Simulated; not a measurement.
# Ag2Cu4O6, PBEsol: a self-consistent calculation at fixed positions

Program: an electronic-structure code (development build), plane waves with its own PAW datasets. The cell is a known structure type with other elements put in, at an estimated volume. It was generated, and needn't be a real material.

## Input

Lengths are in Å, energies in eV and positions fractional. Keys for the starting density, mixing and convergence are left out.

```yaml
crystal:
  lattice:
    - [4.071751, 0.0, 0.0]
    - [0.0, 9.517717, 0.0]
    - [0.0, 0.0, 3.247221]
  atoms:
    - { symbol: Ag, position: [0.25, 0.25, 0.369] }
    - { symbol: Ag, position: [0.75, 0.75, 0.631] }
    - { symbol: Cu, position: [0.75, 0.086, 0.82] }
    - { symbol: Cu, position: [0.75, 0.414, 0.82] }
    - { symbol: Cu, position: [0.25, 0.914, 0.18] }
    - { symbol: Cu, position: [0.25, 0.586, 0.18] }
    - { symbol: O, position: [0.75, 0.25, 0.453] }
    - { symbol: O, position: [0.25, 0.75, 0.547] }
    - { symbol: O, position: [0.25, 0.094, 0.869] }
    - { symbol: O, position: [0.25, 0.406, 0.869] }
    - { symbol: O, position: [0.75, 0.906, 0.131] }
    - { symbol: O, position: [0.75, 0.594, 0.131] }
kpoints:
  mp_grid: { grid: [5, 2, 6], shift: [0.5, 0.5, 0.0] }
magnetization:
  spin_polarized: false
scf:
  occupations: { method: fermi_dirac, width: 0.132 }
  lower_state_search: "off"
hamiltonian:
  pseudopotentials: { kind: paw }
  xc: pbesol
basis:
  ecutwfc: 420
```

## Result

- Free energy: -44752.5410 eV per cell, -3729.3784 eV per atom (its zero depends on the PAW datasets)
- Energy extrapolated to zero smearing: -44752.3520 eV per cell
- Valence electrons: 150
- k-points at the start of the run: 12
- Spin: not polarised

Electrons near each atom are the smooth valence density's integral over a sphere (radii in Å: Ag 1.40, Cu 1.40, O 0.95). The spheres may overlap, only waves up to 11 Å⁻¹ are summed, and the values aren't ionic charges.

| Atom | Electrons |
|---|---|
| Ag 1 | 18.44 |
| Ag 2 | 18.44 |
| Cu 3 | 18.84 |
| Cu 4 | 18.84 |
| Cu 5 | 18.84 |
| Cu 6 | 18.84 |
| O 7 | 5.65 |
| O 8 | 5.65 |
| O 9 | 5.60 |
| O 10 | 5.60 |
| O 11 | 5.60 |
| O 12 | 5.60 |

Long-wave Fourier components of the smooth valence density, as its integral over the cell times exp(-iG·r), in electrons:

| h k l | d, Å | Re | Im |
|---|---|---|---|
| 0 2 0 | 4.759 | -2.60 | 0.00 |
| 1 1 0 | 3.744 | 2.59 | 0.00 |
| 1 -1 0 | 3.744 | -2.59 | 0.00 |
| 0 0 1 | 3.247 | 11.2 | 0.00 |
| 0 1 1 | 3.073 | 13.2 | 0.00 |
| 0 1 -1 | 3.073 | -13.2 | 0.00 |
| 0 2 1 | 2.682 | 38.5 | 0.00 |
| 0 2 -1 | 2.682 | 38.5 | 0.00 |
| 1 0 1 | 2.539 | -50.7 | 0.00 |
| 1 0 -1 | 2.539 | 50.7 | 0.00 |
| 1 3 0 | 2.503 | 51.8 | 0.00 |
| 1 -3 0 | 2.503 | -51.8 | 0.00 |
| 1 1 1 | 2.453 | 13.0 | 0.00 |
| 1 1 -1 | 2.453 | 13.0 | 0.00 |

This state isn't known to be the ground state.
